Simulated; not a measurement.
# PdCl, r2SCAN: a self-consistent calculation at fixed positions

Program: an electronic-structure code (development build), plane waves with its own PAW datasets. The cell is a known structure type with other elements put in, at an estimated volume. It was generated, and needn't be a real material.

## Input

Lengths are in Å, energies in eV and positions fractional. Keys for the starting density, mixing and convergence are left out.

```yaml
crystal:
  lattice:
    - [0.0, 2.6558, 2.6558]
    - [2.6558, 0.0, 2.6558]
    - [2.6558, 2.6558, 0.0]
  atoms:
    - { symbol: Pd, position: [0.5, 0.5, 0.5] }
    - { symbol: Cl, position: [0.0, 0.0, 0.0] }
kpoints:
  mp_grid: { grid: [6, 6, 6], shift: [0.0, 0.0, 0.0] }
magnetization:
  spin_polarized: false
scf:
  occupations: { method: fermi_dirac }
  lower_state_search: "off"
hamiltonian:
  pseudopotentials: { kind: paw }
  xc: r2scan
basis:
  ecutwfc: 500
```

## Result

- Free energy: -8069.5440 eV per cell, -4034.7720 eV per atom (its zero depends on the PAW datasets)
- Energy extrapolated to zero smearing: -8069.5034 eV per cell
- Valence electrons: 25
- k-points at the start of the run: 16
- Spin: not polarised

Electrons near each atom are the smooth valence density's integral over a sphere (radii in Å: Pd 1.40, Cl 1.28). The spheres may overlap, only waves up to 11 Å⁻¹ are summed, and the values aren't ionic charges.

| Atom | Electrons |
|---|---|
| Pd 1 | 17.03 |
| Cl 2 | 6.24 |

Long-wave Fourier components of the smooth valence density, as its integral over the cell times exp(-iG·r), in electrons:

| h k l | d, Å | Re | Im |
|---|---|---|---|
| 0 0 1 | 3.067 | -8.32 | 0.00 |
| 0 1 0 | 3.067 | -8.32 | 0.00 |
| 1 0 0 | 3.067 | -8.32 | 0.00 |
| 1 1 1 | 3.067 | -8.32 | 0.00 |
| 0 1 1 | 2.656 | 13.4 | 0.00 |
| 1 0 1 | 2.656 | 13.4 | 0.00 |
| 1 1 0 | 2.656 | 13.4 | 0.00 |
| 0 1 -1 | 1.878 | 7.87 | 0.00 |
| 1 0 -1 | 1.878 | 7.87 | 0.00 |
| 1 1 2 | 1.878 | 7.87 | 0.00 |
| 1 2 1 | 1.878 | 7.87 | 0.00 |
| 1 -1 0 | 1.878 | 7.87 | 0.00 |
| 2 1 1 | 1.878 | 7.87 | 0.00 |
| 0 1 2 | 1.601 | -4.56 | 0.00 |

This state isn't known to be the ground state.
